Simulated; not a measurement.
# PrSe2Rb, r2SCAN: a self-consistent calculation at fixed positions

Program: an electronic-structure code (development build), plane waves with its own PAW datasets. The cell is a known structure type with other elements put in, at an estimated volume. It was generated, and needn't be a real material.

## Input

Lengths are in Å, energies in eV and positions fractional. Keys for the starting density, mixing and convergence are left out.

```yaml
crystal:
  lattice:
    - [4.365443, 0.0, 0.0]
    - [-2.182722, 3.780592, 0.0]
    - [-2.182722, 1.260197, 7.89351]
  atoms:
    - { symbol: Pr, position: [0.5, 0.5, 0.5] }
    - { symbol: Se, position: [0.2329, 0.7671, 0.6987] }
    - { symbol: Se, position: [0.7671, 0.2329, 0.3013] }
    - { symbol: Rb, position: [0.0, 0.0, 0.0] }
kpoints:
  mp_grid: { grid: [5, 5, 3], shift: [0.5, 0.5, 0.5] }
magnetization:
  spin_polarized: false
scf:
  occupations: { method: fermi_dirac }
  lower_state_search: standard
hamiltonian:
  pseudopotentials: { kind: paw }
  xc: r2scan
basis:
  ecutwfc: 500
```

## Result

- Free energy: -21189.5569 eV per cell, -5297.3892 eV per atom (its zero depends on the PAW datasets)
- Energy extrapolated to zero smearing: -21189.3913 eV per cell
- Valence electrons: 54
- k-points at the start of the run: 24
- Spin: not polarised

Electrons near each atom are the smooth valence density's integral over a sphere (radii in Å: Pr 1.40, Se 1.40, Rb 1.40). The spheres may overlap, only waves up to 11 Å⁻¹ are summed, and the values aren't ionic charges.

| Atom | Electrons |
|---|---|
| Pr 1 | 10.31 |
| Se 2 | 15.12 |
| Se 3 | 15.12 |
| Rb 4 | 7.47 |

Long-wave Fourier components of the smooth valence density, as its integral over the cell times exp(-iG·r), in electrons:

| h k l | d, Å | Re | Im |
|---|---|---|---|
| 0 0 1 | 7.894 | -13.0 | 0.00 |
| 0 0 2 | 3.947 | -7.30 | 0.00 |
| 0 1 0 | 3.733 | 0.79 | 0.00 |
| 1 0 0 | 3.733 | 0.79 | 0.00 |
| 1 -1 -1 | 3.733 | 0.79 | 0.00 |
| 0 1 1 | 3.602 | -11.8 | 0.00 |
| 1 0 -1 | 3.602 | -11.8 | 0.00 |
| 1 -1 0 | 3.602 | -11.8 | 0.00 |
| 0 1 -1 | 3.186 | 31.3 | 0.00 |
| 1 0 1 | 3.186 | 31.3 | 0.00 |
| 1 -1 -2 | 3.186 | 31.3 | 0.00 |
| 1 -1 1 | 2.955 | 9.69 | 0.00 |
| 0 1 2 | 2.955 | 9.69 | 0.00 |
| 1 0 -2 | 2.955 | 9.69 | 0.00 |

This state isn't known to be the ground state.
